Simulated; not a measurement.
# F2O2KAm, a composed functional: a self-consistent calculation at fixed positions

Program: an electronic-structure code (development build), plane waves with its own PAW datasets. The cell matches entry 4124620 of the Crystallography Open Database, at 1.003 times its volume per atom.

## Input

Lengths are in Å, energies in eV and positions fractional. Keys for the starting density, mixing and convergence are left out.

```yaml
crystal:
  lattice:
    - [1.313612, -4.013057, 0.0]
    - [0.0, 2.221522, -3.590969]
    - [5.473114, 4.013057, 0.0]
  atoms:
    - { symbol: F, position: [0.356, 0.644, 0.068] }
    - { symbol: F, position: [0.644, 0.356, 0.932] }
    - { symbol: O, position: [0.102, 0.898, 0.306] }
    - { symbol: O, position: [0.898, 0.102, 0.694] }
    - { symbol: K, position: [0.5, 0.5, 0.5] }
    - { symbol: Am, position: [0.0, 0.0, 0.0] }
kpoints:
  mp_grid: { grid: [3, 3, 2], shift: [0, 0, 0] }
magnetization:
  spin_polarized: false
scf:
  occupations: { method: fermi_dirac }
hamiltonian:
  pseudopotentials: { kind: paw }
  xc:
    exchange: pbe
    correlation: pbe
    exx: { coeff: 0.118, omega: 0.269 }
basis:
  ecutwfc: 420
```

## Result

The hybrid ran on the mesh above. Its free energy and density were then corrected to a 5×5×3 mesh, by adding the change that a PBE run showed between the two meshes.

- Free energy: -19906.0641 eV per cell, -3317.6774 eV per atom (its zero depends on the PAW datasets)
- Valence electrons: 52
- k-points at the start of the run: 8
- Spin: not polarised

Electrons near each atom are the smooth valence density's integral over a sphere (radii in Å: F 0.96, O 0.95, K 1.40, Am 1.40). The spheres may overlap, only waves up to 11 Å⁻¹ are summed, and the values aren't ionic charges.

| Atom | Electrons |
|---|---|
| F 1 | 6.73 |
| F 2 | 6.73 |
| O 3 | 5.64 |
| O 4 | 5.64 |
| K 5 | 7.87 |
| Am 6 | 14.72 |

Long-wave Fourier components of the smooth valence density, as the integral over the cell of the density times exp(-iG·r), in electrons:

| h k l | d, Å | Re | Im |
|---|---|---|---|
| 0 0 1 | 6.334 | 14.6 | 0.00 |
| 1 0 0 | 3.591 | 4.82 | 0.00 |
| 1 -1 -1 | 3.591 | 4.82 | 0.00 |
| 0 1 0 | 3.591 | 4.82 | 0.00 |
| 1 -1 0 | 3.413 | 15.4 | 0.00 |
| 1 0 -1 | 3.413 | 15.4 | 0.00 |
| 0 1 1 | 3.413 | 15.4 | 0.00 |
| 0 0 2 | 3.167 | 14.5 | 0.00 |
| 1 -1 -2 | 2.898 | -3.89 | 0.00 |
| 0 1 -1 | 2.898 | -3.88 | 0.00 |
| 1 0 1 | 2.898 | -3.88 | 0.00 |
| 1 -1 1 | 2.635 | -3.40 | 0.00 |
| 0 1 2 | 2.635 | -3.43 | 0.00 |
| 1 0 -2 | 2.635 | -3.43 | 0.00 |

This state isn't known to be the ground state.
